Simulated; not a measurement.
# KCrF6Cs2, PBE +U: a self-consistent calculation at fixed positions

Program: an electronic-structure code (development build), plane waves with its own PAW datasets. The cell is strained, with displaced atoms. It was generated, and needn't be a real material.

## Input

Lengths are in Å, energies in eV and positions fractional. Keys for the starting density, mixing and convergence are left out.

```yaml
crystal:
  lattice:
    - [0.024734, 4.61814, 4.626291]
    - [4.648255, -0.013422, 4.664447]
    - [4.632368, 4.640409, 0.002465]
  atoms:
    - { symbol: K, position: [0.510682, 0.472893, 0.526136] }
    - { symbol: Cr, position: [0.034384, 0.975958, 0.01513] }
    - { symbol: F, position: [0.781619, 0.204375, 0.207299] }
    - { symbol: F, position: [0.212117, 0.763245, 0.252837] }
    - { symbol: F, position: [0.188814, 0.801202, 0.776058] }
    - { symbol: F, position: [0.787046, 0.226961, 0.772358] }
    - { symbol: F, position: [0.219133, 0.212663, 0.793465] }
    - { symbol: F, position: [0.756808, 0.81639, 0.185688] }
    - { symbol: Cs, position: [0.253887, 0.246353, 0.273295] }
    - { symbol: Cs, position: [0.749221, 0.784701, 0.729367] }
kpoints:
  mp_grid: { grid: [4, 4, 4], shift: [0.5, 0.5, 0.5] }
magnetization:
  spin_polarized: true
scf:
  occupations: { method: fermi_dirac }
hamiltonian:
  pseudopotentials: { kind: paw }
  xc: pbe
  hubbard:
    projectors: all-electron-ortho-atomic
    sites: [{ species: Cr, l: d, u: 2.54, j: 0.79 }]
    double_counting: amf
basis:
  ecutwfc: 420
```

## Result

- Free energy: -21118.8878 eV per cell, -2111.8888 eV per atom (its zero depends on the PAW datasets)
- Energy extrapolated to zero smearing: -21118.8878 eV per cell
- Valence electrons: 83
- k-points at the start of the run: 32
- Spin: collinear
- Total spin moment of the cell: about 3.0 μB

Electrons near each atom are the smooth valence density's integral over a sphere (radii in Å: K 1.40, Cr 1.40, F 0.96, Cs 1.40). The spheres may overlap, only waves up to 11 Å⁻¹ are summed, and the values aren't ionic charges. The spin moments are the program's own, from other spheres that don't overlap.

| Atom | Electrons | Spin moment, μB |
|---|---|---|
| K 1 | 7.88 | 0.00 |
| Cr 2 | 13.52 | 2.27 |
| F 3 | 6.69 | 0.04 |
| F 4 | 6.70 | 0.05 |
| F 5 | 6.69 | 0.04 |
| F 6 | 6.67 | 0.01 |
| F 7 | 6.69 | 0.04 |
| F 8 | 6.67 | 0.03 |
| Cs 9 | 6.69 | 0.00 |
| Cs 10 | 6.69 | 0.00 |

Eigenvalues of the Hubbard occupation matrices (spin up; spin down):

- Cr 2 3d: 0.20 0.22 0.98 0.98 0.98; 0.09 0.10 0.10 0.23 0.24

Long-wave Fourier components of the smooth valence density, as its integral over the cell times exp(-iG·r), in electrons:

| h k l | d, Å | Re | Im |
|---|---|---|---|
| 0 1 0 | 5.379 | 15.8 | -0.06 |
| 1 1 1 | 5.359 | 11.6 | -1.03 |
| 0 0 1 | 5.355 | 11.0 | 0.48 |
| 1 0 0 | 5.320 | 12.6 | -1.42 |
| 1 1 0 | 4.644 | 21.2 | 2.71 |
| 1 0 1 | 4.636 | 19.4 | -0.19 |
| 0 1 1 | 4.628 | 21.8 | 0.47 |
| 0 1 -1 | 3.294 | 12.6 | 2.92 |
| 1 2 1 | 3.292 | 13.2 | -1.83 |
| 1 1 2 | 3.278 | 11.3 | -3.69 |
| 1 -1 0 | 3.272 | 12.0 | -2.99 |
| 2 1 1 | 3.268 | 10.9 | -3.54 |
| 1 0 -1 | 3.264 | 12.9 | -0.23 |
| 1 2 0 | 2.811 | -1.11 | 0.67 |

This state isn't known to be the ground state.
